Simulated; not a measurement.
# Mg2Si2Ce, PBE: a self-consistent calculation at fixed positions

Program: an electronic-structure code (development build), plane waves with its own PAW datasets. The cell is strained, with displaced atoms. It was generated, and needn't be a real material.

## Input

Lengths are in Å, energies in eV and positions fractional. Keys for the starting density, mixing and convergence are left out.

```yaml
crystal:
  lattice:
    - [4.24537, -0.006543, 0.10643]
    - [-0.006543, 4.275983, -0.076706]
    - [0.144369, -0.104049, 5.544029]
  atoms:
    - { symbol: Mg, position: [0.954032, 0.509468, 0.481135] }
    - { symbol: Mg, position: [0.484414, 0.999502, 0.480162] }
    - { symbol: Si, position: [0.503405, 0.481918, 0.242162] }
    - { symbol: Si, position: [0.475006, 0.527776, 0.778879] }
    - { symbol: Ce, position: [0.014656, 0.001154, 0.006549] }
kpoints:
  mp_grid: { grid: [4, 4, 3], shift: [0.0, 0.5, 0.5] }
magnetization:
  spin_polarized: true
scf:
  occupations: { method: cold, width: 0.0393 }
hamiltonian:
  pseudopotentials: { kind: paw }
  xc: pbe
basis:
  ecutwfc: 420
```

## Result

- Free energy: -11695.8376 eV per cell, -2339.1675 eV per atom (its zero depends on the PAW datasets)
- Energy extrapolated to zero smearing: -11695.8379 eV per cell
- Valence electrons: 40
- k-points at the start of the run: 24
- Spin: collinear
- Total spin moment of the cell: about 0.2 μB

Electrons near each atom are the smooth valence density's integral over a sphere (radii in Å: Mg 1.40, Si 1.40, Ce 1.40). The spheres may overlap, only waves up to 11 Å⁻¹ are summed, and the values aren't ionic charges. The spin moments are the program's own, from other spheres that don't overlap.

| Atom | Electrons | Spin moment, μB |
|---|---|---|
| Mg 1 | 9.28 | 0.00 |
| Mg 2 | 9.25 | 0.00 |
| Si 3 | 3.48 | 0.00 |
| Si 4 | 3.33 | 0.00 |
| Ce 5 | 9.29 | 0.18 |

Long-wave Fourier components of the smooth valence density, as its integral over the cell times exp(-iG·r), in electrons:

| h k l | d, Å | Re | Im |
|---|---|---|---|
| 0 0 1 | 5.536 | -8.03 | -2.54 |
| 0 1 0 | 4.274 | 2.85 | 0.60 |
| 1 0 0 | 4.241 | 2.50 | 0.57 |
| 1 0 1 | 3.453 | 5.96 | -2.11 |
| 0 1 -1 | 3.445 | 5.66 | -0.23 |
| 0 1 1 | 3.325 | 4.60 | -0.69 |
| 1 0 -1 | 3.287 | 4.75 | -1.83 |
| 1 -1 0 | 3.013 | -7.14 | -3.31 |
| 1 1 0 | 3.008 | -7.33 | -2.73 |
| 0 0 2 | 2.768 | 15.4 | 3.26 |
| 1 -1 1 | 2.718 | 16.1 | 4.04 |
| 1 1 1 | 2.655 | 16.6 | 3.29 |
| 1 1 -1 | 2.631 | 16.8 | 0.43 |
| 1 -1 -1 | 2.580 | 16.7 | 1.29 |

This state isn't known to be the ground state. An open f shell has many self-consistent states, and a run often ends in a higher one.
